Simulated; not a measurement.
# SbNCa3H, a composed functional: a self-consistent calculation at fixed positions

Program: an electronic-structure code (development build), plane waves with its own PAW datasets. The cell is a crystal's, with a point defect. It was generated, and needn't be a real material.

## Input

Lengths are in Å, energies in eV and positions fractional. Keys for the starting density, mixing and convergence are left out.

```yaml
crystal:
  lattice:
    - [4.998317, -0.01415, -0.014564]
    - [-0.01415, 4.96375, -0.011254]
    - [-0.014564, -0.011254, 4.96103]
  atoms:
    - { symbol: Sb, position: [0.505356, 0.503126, 0.508922] }
    - { symbol: "N", position: [0.003845, 0.006431, 0.013253] }
    - { symbol: Ca, position: [0.011252, 0.498547, 0.504412] }
    - { symbol: Ca, position: [0.491653, 0.995396, 0.516892] }
    - { symbol: Ca, position: [0.500852, 0.470004, 0.99717] }
    - { symbol: H, position: [0.037786, 0.306883, 0.039574] }
kpoints:
  mp_grid: { grid: [4, 4, 4], shift: [0.5, 0.5, 0.0] }
magnetization:
  spin_polarized: false
scf:
  occupations: { method: fermi_dirac }
  lower_state_search: "off"
hamiltonian:
  pseudopotentials: { kind: paw }
  xc: { exchange: { rpbe: 0.53, b88: 0.47 }, correlation: pbe }
total_charge: 1
basis:
  ecutwfc: 420
```

## Result

- Free energy: -12365.7049 eV per cell, -2060.9508 eV per atom (its zero depends on the PAW datasets)
- Energy extrapolated to zero smearing: -12365.6977 eV per cell
- Valence electrons: 50
- k-points at the start of the run: 32
- Spin: not polarised

Electrons near each atom are the smooth valence density's integral over a sphere (radii in Å: Sb 1.40, N 1.02, Ca 1.40, H 0.66). The spheres may overlap, only waves up to 11 Å⁻¹ are summed, and the values aren't ionic charges.

| Atom | Electrons |
|---|---|
| Sb 1 | 14.04 |
| N 2 | 4.28 |
| Ca 3 | 8.73 |
| Ca 4 | 8.75 |
| Ca 5 | 8.76 |
| H 6 | 0.58 |

Long-wave Fourier components of the smooth valence density, as its integral over the cell times exp(-iG·r), in electrons:

| h k l | d, Å | Re | Im |
|---|---|---|---|
| 1 0 0 | 4.998 | -14.8 | -0.81 |
| 0 1 0 | 4.964 | -15.6 | -2.05 |
| 0 0 1 | 4.961 | -14.7 | 1.28 |
| 1 -1 0 | 3.532 | 7.71 | -0.19 |
| 1 0 -1 | 3.531 | 8.43 | 1.89 |
| 0 1 -1 | 3.517 | 7.92 | -1.87 |
| 1 1 0 | 3.512 | 7.41 | -0.37 |
| 1 0 1 | 3.511 | 8.35 | -1.48 |
| 0 1 1 | 3.501 | 7.56 | -2.78 |
| 1 -1 -1 | 2.878 | 10.5 | -0.21 |
| 1 1 -1 | 2.876 | 10.5 | 1.18 |
| 1 -1 1 | 2.876 | 10.8 | -0.97 |
| 1 1 1 | 2.857 | 10.3 | 0.54 |
| 2 0 0 | 2.499 | 24.7 | -1.04 |

This state isn't known to be the ground state.
